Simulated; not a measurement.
# Sr2RuO4, PBE: a self-consistent calculation at fixed positions

Program: an electronic-structure code (development build), plane waves with its own PAW datasets. The cell is a slab in vacuum. It was generated, and needn't be a real material.

## Input

Lengths are in Å, energies in eV and positions fractional. Keys for the starting density, mixing and convergence are left out.

```yaml
crystal:
  lattice:
    - [7.083815, 0.0, 0.0]
    - [1.05542, -3.850903, 0.0]
    - [0.0, 0.0, 11.755298]
  atoms:
    - { symbol: Sr, position: [0.7632, 0.124546, 0.126351] }
    - { symbol: Sr, position: [0.311307, 0.842913, 0.034203] }
    - { symbol: Ru, position: [0.120869, 0.446606, 0.242398] }
    - { symbol: O, position: [0.119287, 0.93574, 0.239138] }
    - { symbol: O, position: [0.037447, 0.467791, 0.079255] }
    - { symbol: O, position: [0.413598, 0.29797, 0.187071] }
    - { symbol: O, position: [0.823097, 0.583976, 0.290589] }
kpoints:
  mp_grid: { grid: [3, 5, 1], shift: [0.0, 0.5, 0.0] }
magnetization:
  spin_polarized: false
scf:
  occupations: { method: fermi_dirac }
  lower_state_search: "off"
hamiltonian:
  pseudopotentials: { kind: paw }
  xc: pbe
basis:
  ecutwfc: 420
```

## Result

- Free energy: -15235.5283 eV per cell, -2176.5040 eV per atom (its zero depends on the PAW datasets)
- Energy extrapolated to zero smearing: -15235.4101 eV per cell
- Valence electrons: 60
- k-points at the start of the run: 8
- Spin: not polarised

Electrons near each atom are the smooth valence density's integral over a sphere (radii in Å: Sr 1.40, Ru 1.40, O 0.95). The spheres may overlap, only waves up to 11 Å⁻¹ are summed, and the values aren't ionic charges.

| Atom | Electrons |
|---|---|
| Sr 1 | 8.00 |
| Sr 2 | 7.97 |
| Ru 3 | 15.17 |
| O 4 | 5.61 |
| O 5 | 5.55 |
| O 6 | 5.52 |
| O 7 | 5.42 |

Long-wave Fourier components of the smooth valence density, as its integral over the cell times exp(-iG·r), in electrons:

| h k l | d, Å | Re | Im |
|---|---|---|---|
| 0 0 1 | 11.755 | 22.5 | -44.1 |
| 1 0 0 | 6.832 | 15.3 | -12.1 |
| 1 0 1 | 5.907 | -6.86 | -20.3 |
| 1 0 -1 | 5.907 | 8.47 | 8.33 |
| 0 0 2 | 5.878 | -18.2 | -19.2 |
| 1 0 2 | 4.456 | -13.7 | 2.43 |
| 1 0 -2 | 4.456 | -7.90 | 4.24 |
| 0 0 3 | 3.918 | -3.09 | 8.86 |
| 0 1 0 | 3.851 | -9.57 | -4.39 |
| 1 1 0 | 3.813 | -8.32 | 4.25 |
| 0 1 1 | 3.659 | -4.23 | 8.36 |
| 0 1 -1 | 3.659 | 7.68 | -11.8 |
| 1 1 1 | 3.627 | 8.31 | 9.96 |
| 1 1 -1 | 3.627 | -4.28 | -8.00 |

This state isn't known to be the ground state.
